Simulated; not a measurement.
# SmNi2Sn2, PBE: a self-consistent calculation at fixed positions

Program: an electronic-structure code (development build), plane waves with its own PAW datasets. The cell is strained, with displaced atoms. It was generated, and needn't be a real material.

## Input

Lengths are in Å, energies in eV and positions fractional. Keys for the starting density, mixing and convergence are left out.

```yaml
crystal:
  lattice:
    - [0.108722, 4.235629, 0.066543]
    - [4.407025, 0.108722, 0.011834]
    - [2.244276, 2.095721, -5.032169]
  atoms:
    - { symbol: Sm, position: [0.033965, 0.956805, 0.981609] }
    - { symbol: Ni, position: [0.852258, 0.303255, 0.457817] }
    - { symbol: Ni, position: [0.238783, 0.768601, 0.494583] }
    - { symbol: Sn, position: [0.40763, 0.372483, 0.204008] }
    - { symbol: Sn, position: [0.683339, 0.673131, 0.713361] }
kpoints:
  mp_grid: { grid: [5, 5, 4], shift: [0.5, 0.0, 0.0] }
magnetization:
  spin_polarized: true
scf:
  occupations: { method: fermi_dirac, width: 0.0133 }
hamiltonian:
  pseudopotentials: { kind: paw }
  xc: pbe
basis:
  ecutwfc: 420
```

## Result

- Free energy: -31972.7387 eV per cell, -6394.5477 eV per atom (its zero depends on the PAW datasets)
- Energy extrapolated to zero smearing: -31972.7346 eV per cell
- Valence electrons: 80
- k-points at the start of the run: 51
- Spin: collinear
- Total spin moment of the cell: about 5.9 μB

Electrons near each atom are the smooth valence density's integral over a sphere (radii in Å: Sm 1.40, Ni 1.38, Sn 1.40). The spheres may overlap, only waves up to 11 Å⁻¹ are summed, and the values aren't ionic charges. The spin moments are the program's own, from other spheres that don't overlap.

| Atom | Electrons | Spin moment, μB |
|---|---|---|
| Sm 1 | 13.78 | 5.53 |
| Ni 2 | 17.83 | 0.04 |
| Ni 3 | 17.88 | 0.04 |
| Sn 4 | 12.69 | 0.00 |
| Sn 5 | 12.79 | 0.00 |

Long-wave Fourier components of the smooth valence density, as its integral over the cell times exp(-iG·r), in electrons:

| h k l | d, Å | Re | Im |
|---|---|---|---|
| 0 0 1 | 5.069 | -18.8 | -3.19 |
| 0 1 0 | 4.045 | -4.36 | 5.45 |
| 0 1 1 | 4.032 | -6.62 | 2.27 |
| 1 0 0 | 3.947 | 8.47 | -1.68 |
| 1 0 1 | 3.862 | -11.9 | 0.34 |
| 1 1 1 | 3.130 | 0.54 | 8.12 |
| 1 -1 0 | 2.977 | -2.72 | -4.74 |
| 1 1 0 | 2.694 | 24.7 | -9.37 |
| 0 1 -1 | 2.686 | 23.8 | -5.46 |
| 1 0 -1 | 2.681 | 5.99 | -3.19 |
| 0 1 2 | 2.675 | 17.2 | 6.85 |
| 1 1 2 | 2.633 | 35.7 | -2.70 |
| 1 0 2 | 2.602 | 18.9 | 2.15 |
| 1 -1 -1 | 2.588 | 30.5 | -9.68 |

This state isn't known to be the ground state. An open f shell has many self-consistent states, and a run often ends in a higher one.
